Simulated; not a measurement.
# TiO3Y, r2SCAN: a self-consistent calculation at fixed positions

Program: an electronic-structure code (development build), plane waves with its own PAW datasets. The cell is a known structure type with other elements put in, at an estimated volume. It was generated, and needn't be a real material.

## Input

Lengths are in Å, energies in eV and positions fractional. Keys for the starting density, mixing and convergence are left out.

```yaml
crystal:
  lattice:
    - [4.15412355, 0.0, 0.0]
    - [0.0, 4.15412355, 0.0]
    - [0.0, 0.0, 4.15412355]
  atoms:
    - { symbol: Ti, position: [0.0, 0.0, 0.0], spin: 4.2 }
    - { symbol: O, position: [0.5, 0.0, 0.0] }
    - { symbol: O, position: [0.0, 0.5, 0.0] }
    - { symbol: O, position: [0.0, 0.0, 0.5] }
    - { symbol: "Y", position: [0.5, 0.5, 0.5] }
kpoints:
  mp_grid: { grid: [4, 4, 4], shift: [0.5, 0.5, 0.5] }
magnetization:
  spin_polarized: true
scf:
  occupations: { method: fermi_dirac }
hamiltonian:
  pseudopotentials: { kind: paw }
  xc: r2scan
basis:
  ecutwfc: 500
```

## Result

- Free energy: -8076.8802 eV per cell, -1615.3760 eV per atom (its zero depends on the PAW datasets)
- Valence electrons: 41
- Spin: collinear
- Total spin moment of the cell: about -0.6 μB

Electrons near each atom are the smooth valence density's integral over a sphere (radii in Å: Ti 1.40, O 0.95, Y 1.40). The spheres may overlap, only waves up to 11 Å⁻¹ are summed, and the values aren't ionic charges. The spin moments are the program's own, from other spheres that don't overlap.

| Atom | Electrons | Spin moment, μB |
|---|---|---|
| Ti 1 | 11.25 | -0.47 |
| O 2 | 5.65 | 0.01 |
| O 3 | 5.65 | 0.01 |
| O 4 | 5.65 | 0.01 |
| Y 5 | 8.44 | 0.03 |

Long-wave Fourier components of the smooth valence density, as the integral over the cell of the density times exp(-iG·r), in electrons:

| h k l | d, Å | Re | Im |
|---|---|---|---|
| 0 0 1 | 4.154 | 7.25 | 0.00 |
| 0 1 0 | 4.154 | 7.25 | 0.00 |
| 1 0 0 | 4.154 | 7.25 | 0.00 |
| 0 1 1 | 2.937 | 7.60 | 0.00 |
| 0 1 -1 | 2.937 | 7.60 | 0.00 |
| 1 0 1 | 2.937 | 7.60 | 0.00 |
| 1 0 -1 | 2.937 | 7.60 | 0.00 |
| 1 1 0 | 2.937 | 7.60 | 0.00 |
| 1 -1 0 | 2.937 | 7.60 | 0.00 |
| 1 1 1 | 2.398 | -9.29 | 0.00 |
| 1 1 -1 | 2.398 | -9.29 | 0.00 |
| 1 -1 1 | 2.398 | -9.29 | 0.00 |
| 1 -1 -1 | 2.398 | -9.29 | 0.00 |
| 0 0 2 | 2.077 | 17.6 | 0.00 |

This state isn't known to be the ground state.
